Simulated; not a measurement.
# Cr2O4, r2SCAN: a self-consistent calculation at fixed positions

Program: an electronic-structure code (development build), plane waves with its own PAW datasets. The cell is a known structure type with other elements put in, at an estimated volume. It was generated, and needn't be a real material.

## Input

Lengths are in Å, energies in eV and positions fractional. Keys for the starting density, mixing and convergence are left out.

```yaml
crystal:
  lattice:
    - [4.53329625, 0.0, 0.0]
    - [0.0, 4.53329625, 0.0]
    - [0.0, 0.0, 2.97996989]
  atoms:
    - { symbol: Cr, position: [0.0, 0.0, 0.0], spin: 3.0 }
    - { symbol: Cr, position: [0.5, 0.5, 0.5], spin: 3.0 }
    - { symbol: O, position: [0.304, 0.304, 0.0] }
    - { symbol: O, position: [0.696, 0.696, 0.0] }
    - { symbol: O, position: [0.804, 0.196, 0.5] }
    - { symbol: O, position: [0.196, 0.804, 0.5] }
kpoints:
  mp_grid: { grid: [4, 4, 6], shift: [0.0, 0.0, 0.0] }
magnetization:
  spin_polarized: true
scf:
  occupations: { method: fermi_dirac }
hamiltonian:
  pseudopotentials: { kind: paw }
  xc: r2scan
basis:
  ecutwfc: 500
```

## Result

- Free energy: -9042.2167 eV per cell, -1507.0361 eV per atom (its zero depends on the PAW datasets)
- Energy extrapolated to zero smearing: -9042.1928 eV per cell
- Valence electrons: 52
- k-points at the start of the run: 24
- Spin: collinear
- Total spin moment of the cell: about 4.0 μB

Electrons near each atom are the smooth valence density's integral over a sphere (radii in Å: Cr 1.40, O 0.95). The spheres may overlap, only waves up to 11 Å⁻¹ are summed, and the values aren't ionic charges. The spin moments are the program's own, from other spheres that don't overlap.

| Atom | Electrons | Spin moment, μB |
|---|---|---|
| Cr 1 | 14.20 | 1.95 |
| Cr 2 | 14.20 | 1.95 |
| O 3 | 5.71 | -0.16 |
| O 4 | 5.71 | -0.16 |
| O 5 | 5.71 | -0.16 |
| O 6 | 5.71 | -0.16 |

Long-wave Fourier components of the smooth valence density, as its integral over the cell times exp(-iG·r), in electrons:

| h k l | d, Å | Re | Im |
|---|---|---|---|
| 1 1 0 | 3.205 | 21.1 | 0.00 |
| 1 -1 0 | 3.205 | 21.1 | 0.00 |
| 0 1 1 | 2.490 | 10.9 | 0.00 |
| 0 1 -1 | 2.490 | 10.9 | 0.00 |
| 1 0 1 | 2.490 | 10.9 | 0.00 |
| 1 0 -1 | 2.490 | 10.9 | 0.00 |
| 0 2 0 | 2.267 | 3.96 | 0.00 |
| 2 0 0 | 2.267 | 3.96 | 0.00 |
| 1 1 1 | 2.183 | -12.0 | 0.00 |
| 1 1 -1 | 2.183 | -12.0 | 0.00 |
| 1 -1 1 | 2.183 | 12.0 | 0.00 |
| 1 -1 -1 | 2.183 | 12.0 | 0.00 |
| 1 2 0 | 2.027 | 7.33 | 0.00 |
| 1 -2 0 | 2.027 | -7.33 | 0.00 |

This state isn't known to be the ground state.
